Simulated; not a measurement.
# B8Ni6Hf2, a composed functional: a self-consistent calculation at fixed positions

Program: an electronic-structure code (development build), plane waves with its own PAW datasets. The cell is a known structure type with other elements put in, at an estimated volume. It was generated, and needn't be a real material.

## Input

Lengths are in Å, energies in eV and positions fractional. Keys for the starting density, mixing and convergence are left out.

```yaml
crystal:
  lattice:
    - [2.815825, 0.0, 0.0]
    - [1.407913, -5.629646, 0.0]
    - [0.0, 0.0, -9.37145]
  atoms:
    - { symbol: B, position: [0.646, 0.708, 0.75] }
    - { symbol: B, position: [0.354, 0.292, 0.25] }
    - { symbol: Ni, position: [0.2014, 0.5972, 0.3918] }
    - { symbol: Ni, position: [0.7986, 0.4028, 0.8918] }
    - { symbol: Ni, position: [0.7986, 0.4028, 0.6082] }
    - { symbol: Ni, position: [0.2014, 0.5972, 0.1082] }
    - { symbol: B, position: [0.368, 0.264, 0.75] }
    - { symbol: B, position: [0.632, 0.736, 0.25] }
    - { symbol: Hf, position: [0.5, 0.0, 0.0] }
    - { symbol: Hf, position: [0.5, 0.0, 0.5] }
    - { symbol: B, position: [0.153, 0.694, 0.892] }
    - { symbol: B, position: [0.847, 0.306, 0.392] }
    - { symbol: B, position: [0.847, 0.306, 0.108] }
    - { symbol: B, position: [0.153, 0.694, 0.608] }
    - { symbol: Ni, position: [0.0106, 0.9788, 0.75] }
    - { symbol: Ni, position: [0.9894, 0.0212, 0.25] }
kpoints:
  mp_grid: { grid: [7, 3, 2], shift: [0.5, 0.5, 0.5] }
magnetization:
  spin_polarized: false
scf:
  occupations: { method: cold, width: 0.2803 }
  lower_state_search: "off"
hamiltonian:
  pseudopotentials: { kind: paw }
  xc:
    exchange: { pbe: { weight: 1.0, kappa: 1.284, mu: 0.2093 } }
    correlation: pbesol
basis:
  ecutwfc: 420
```

## Result

- Free energy: -67782.8548 eV per cell, -4236.4284 eV per atom (its zero depends on the PAW datasets)
- Energy extrapolated to zero smearing: -67782.8739 eV per cell
- Valence electrons: 184
- k-points at the start of the run: 11
- Spin: not polarised

Electrons near each atom are the smooth valence density's integral over a sphere (radii in Å: B 1.15, Ni 1.38, Hf 1.40). The spheres may overlap, only waves up to 11 Å⁻¹ are summed, and the values aren't ionic charges.

| Atom | Electrons |
|---|---|
| B 1 | 3.15 |
| B 2 | 3.15 |
| Ni 3 | 18.32 |
| Ni 4 | 18.32 |
| Ni 5 | 18.32 |
| Ni 6 | 18.32 |
| B 7 | 2.92 |
| B 8 | 2.92 |
| Hf 9 | 24.31 |
| Hf 10 | 24.31 |
| B 11 | 3.09 |
| B 12 | 3.09 |
| B 13 | 3.09 |
| B 14 | 3.09 |
| Ni 15 | 18.60 |
| Ni 16 | 18.60 |

Long-wave Fourier components of the smooth valence density, as its integral over the cell times exp(-iG·r), in electrons:

| h k l | d, Å | Re | Im |
|---|---|---|---|
| 0 1 0 | 5.630 | 19.4 | 0.00 |
| 0 1 1 | 4.826 | 13.8 | 0.00 |
| 0 1 -1 | 4.826 | -13.8 | 0.00 |
| 0 0 2 | 4.686 | 18.1 | 0.00 |
| 0 1 2 | 3.601 | 0.25 | 0.00 |
| 0 1 -2 | 3.601 | 0.25 | 0.00 |
| 0 2 0 | 2.815 | 68.5 | 0.00 |
| 1 0 0 | 2.732 | 8.84 | 0.00 |
| 1 1 0 | 2.732 | 8.84 | 0.00 |
| 0 1 3 | 2.732 | 26.0 | 0.00 |
| 0 1 -3 | 2.732 | -26.0 | 0.00 |
| 0 2 1 | 2.696 | -34.7 | 0.00 |
| 0 2 -1 | 2.696 | 34.7 | 0.00 |
| 1 0 1 | 2.623 | -26.6 | 0.00 |

This state isn't known to be the ground state.
